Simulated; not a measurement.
# SrNbO3, a composed functional: a self-consistent calculation at fixed positions

Program: an electronic-structure code (development build), plane waves with its own PAW datasets. The cell is a known structure type with other elements put in, then strained and with its atoms displaced. It was generated, and needn't be a real material.

## Input

Lengths are in Å, energies in eV and positions fractional. Keys for the starting density, mixing and convergence are left out.

```yaml
crystal:
  lattice:
    - [3.950535, 0.000711, 0.002521]
    - [0.000711, 3.918042, -0.008877]
    - [0.002521, -0.008877, 3.936148]
  atoms:
    - { symbol: Sr, position: [0.96856, 0.013123, 0.008899] }
    - { symbol: Nb, position: [0.502552, 0.469874, 0.513375] }
    - { symbol: O, position: [0.491793, 0.983074, 0.508432] }
    - { symbol: O, position: [0.006222, 0.519294, 0.490149] }
    - { symbol: O, position: [0.482959, 0.491402, 0.990142] }
kpoints:
  mp_grid: { grid: [3, 3, 3], shift: [0, 0, 0] }
magnetization:
  spin_polarized: false
scf:
  occupations: { method: methfessel_paxton, width: 0.0599 }
hamiltonian:
  pseudopotentials: { kind: paw }
  xc: { preset: r2scan0, exx: 0.186 }
basis:
  ecutwfc: 500
```

## Result

The hybrid ran on the mesh above. Its free energy and density were then corrected to a 5×5×5 mesh, by adding the change that an r2SCAN run showed between the two meshes.

- Free energy: -9829.5584 eV per cell, -1965.9117 eV per atom (its zero depends on the PAW datasets)
- Valence electrons: 41
- k-points at the start of the run: 14
- Spin: not polarised

Electrons near each atom are the smooth valence density's integral over a sphere (radii in Å: Sr 1.40, Nb 1.40, O 0.95). The spheres may overlap, only waves up to 11 Å⁻¹ are summed, and the values aren't ionic charges.

| Atom | Electrons |
|---|---|
| Sr 1 | 8.05 |
| Nb 2 | 12.43 |
| O 3 | 5.88 |
| O 4 | 5.86 |
| O 5 | 5.88 |

Long-wave Fourier components of the smooth valence density, as the integral over the cell of the density times exp(-iG·r), in electrons:

| h k l | d, Å | Re | Im |
|---|---|---|---|
| 1 0 0 | 3.950 | -7.72 | 0.32 |
| 0 0 1 | 3.936 | -7.63 | 0.65 |
| 0 1 0 | 3.918 | -7.50 | -1.21 |
| 1 0 1 | 2.790 | 6.03 | -0.87 |
| 1 0 -1 | 2.787 | 5.90 | 2.18 |
| 0 1 -1 | 2.783 | 5.80 | 0.12 |
| 1 1 0 | 2.782 | 5.95 | 2.27 |
| 1 -1 0 | 2.781 | 5.73 | 0.01 |
| 0 1 1 | 2.771 | 5.94 | -0.93 |
| 1 -1 1 | 2.276 | 9.26 | 2.58 |
| 1 1 -1 | 2.275 | 9.13 | -0.37 |
| 1 1 1 | 2.270 | 9.08 | 0.58 |
| 1 -1 -1 | 2.267 | 9.04 | 1.59 |
| 2 0 0 | 1.975 | 14.6 | 1.43 |

This state isn't known to be the ground state.
